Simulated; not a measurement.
# BeAu, HSE06: a self-consistent calculation at fixed positions

Program: an electronic-structure code (development build), plane waves with its own PAW datasets. The cell is a known structure type with other elements put in, then strained and with its atoms displaced. It was generated, and needn't be a real material.

## Input

Lengths are in Å, energies in eV and positions fractional. Keys for the starting density, mixing and convergence are left out.

```yaml
crystal:
  lattice:
    - [2.916409, 0.004293, -0.060914]
    - [0.004293, 3.040634, 0.058768]
    - [-0.060914, 0.058768, 2.957007]
  atoms:
    - { symbol: Be, position: [0.068775, 0.010347, 0.996741] }
    - { symbol: Au, position: [0.487321, 0.529078, 0.496682] }
kpoints:
  mp_grid: { grid: [4, 4, 4], shift: [0, 0, 0] }
magnetization:
  spin_polarized: false
scf:
  occupations: { method: methfessel_paxton, width: 0.1564 }
hamiltonian:
  pseudopotentials: { kind: paw }
  xc: hse06
basis:
  ecutwfc: 420
```

## Result

The hybrid ran on the mesh above. Its free energy and density were then corrected to a 6×6×6 mesh, by adding the change that a PBE run showed between the two meshes.

- Free energy: -13245.2848 eV per cell, -6622.6424 eV per atom (its zero depends on the PAW datasets)
- Valence electrons: 21
- k-points at the start of the run: 36
- Spin: not polarised

Electrons near each atom are the smooth valence density's integral over a sphere (radii in Å: Be 1.31, Au 1.40). The spheres may overlap, only waves up to 11 Å⁻¹ are summed, and the values aren't ionic charges.

| Atom | Electrons |
|---|---|
| Be 1 | 1.92 |
| Au 2 | 18.05 |

Long-wave Fourier components of the smooth valence density, as its integral over the cell times exp(-iG·r), in electrons:

| h k l | d, Å | Re | Im |
|---|---|---|---|
| 0 1 0 | 3.039 | -11.1 | 2.13 |
| 0 0 1 | 2.953 | -11.1 | -0.24 |
| 1 0 0 | 2.914 | -11.0 | -1.17 |
| 0 1 1 | 2.161 | 7.90 | -1.28 |
| 1 0 -1 | 2.119 | 7.74 | 0.42 |
| 1 1 0 | 2.108 | 7.64 | -0.82 |
| 1 -1 0 | 2.099 | 7.36 | 1.94 |
| 0 1 -1 | 2.078 | 7.32 | -1.50 |
| 1 0 1 | 2.033 | 7.17 | 0.70 |
| 1 -1 -1 | 1.759 | -5.40 | -1.32 |
| 1 1 -1 | 1.718 | -5.26 | 0.68 |
| 1 1 1 | 1.713 | -5.26 | 0.44 |
| 1 -1 1 | 1.667 | -4.79 | -1.35 |
| 0 2 0 | 1.519 | 3.58 | -1.38 |

This state isn't known to be the ground state.
